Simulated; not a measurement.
# CuSbNi2, PBEsol: a self-consistent calculation at fixed positions

Program: an electronic-structure code (development build), plane waves with its own PAW datasets. The cell is a known structure type with other elements put in, at an estimated volume. It was generated, and needn't be a real material.

## Input

Lengths are in Å, energies in eV and positions fractional. Keys for the starting density, mixing and convergence are left out.

```yaml
crystal:
  lattice:
    - [0.0, 3.068612, 3.068612]
    - [3.068612, 0.0, 3.068612]
    - [3.068612, 3.068612, 0.0]
  atoms:
    - { symbol: Cu, position: [0.5, 0.5, 0.5] }
    - { symbol: Sb, position: [0.0, 0.0, 0.0] }
    - { symbol: Ni, position: [0.25, 0.25, 0.25] }
    - { symbol: Ni, position: [0.75, 0.75, 0.75] }
kpoints:
  mp_grid: { grid: [5, 5, 5], shift: [0.0, 0.0, 0.0] }
magnetization:
  spin_polarized: false
scf:
  occupations: { method: gaussian, width: 0.031 }
  lower_state_search: "off"
hamiltonian:
  pseudopotentials: { kind: paw }
  xc: pbesol
basis:
  ecutwfc: 420
```

## Result

- Free energy: -24606.9161 eV per cell, -6151.7290 eV per atom (its zero depends on the PAW datasets)
- Energy extrapolated to zero smearing: -24606.9150 eV per cell
- Valence electrons: 70
- k-points at the start of the run: 10
- Spin: not polarised

Electrons near each atom are the smooth valence density's integral over a sphere (radii in Å: Cu 1.40, Sb 1.40, Ni 1.38). The spheres may overlap, only waves up to 11 Å⁻¹ are summed, and the values aren't ionic charges.

| Atom | Electrons |
|---|---|
| Cu 1 | 18.55 |
| Sb 2 | 13.21 |
| Ni 3 | 17.62 |
| Ni 4 | 17.62 |

Long-wave Fourier components of the smooth valence density, as the integral over the cell of the density times exp(-iG·r), in electrons:

| h k l | d, Å | Re | Im |
|---|---|---|---|
| 0 0 1 | 3.543 | -5.56 | 0.00 |
| 0 1 0 | 3.543 | -5.56 | 0.00 |
| 1 0 0 | 3.543 | -5.56 | 0.00 |
| 1 1 1 | 3.543 | -5.56 | 0.00 |
| 0 1 1 | 3.069 | -3.85 | 0.00 |
| 1 0 1 | 3.069 | -3.85 | 0.00 |
| 1 1 0 | 3.069 | -3.85 | 0.00 |
| 0 1 -1 | 2.170 | 40.9 | 0.00 |
| 1 0 -1 | 2.170 | 40.9 | 0.00 |
| 1 1 2 | 2.170 | 40.9 | 0.00 |
| 1 -1 0 | 2.170 | 40.9 | 0.00 |
| 1 2 1 | 2.170 | 40.9 | 0.00 |
| 2 1 1 | 2.170 | 40.9 | 0.00 |
| 0 1 2 | 1.850 | -5.37 | 0.00 |

This state isn't known to be the ground state. Spin polarisation was switched off, and a magnetic state may lie much lower.
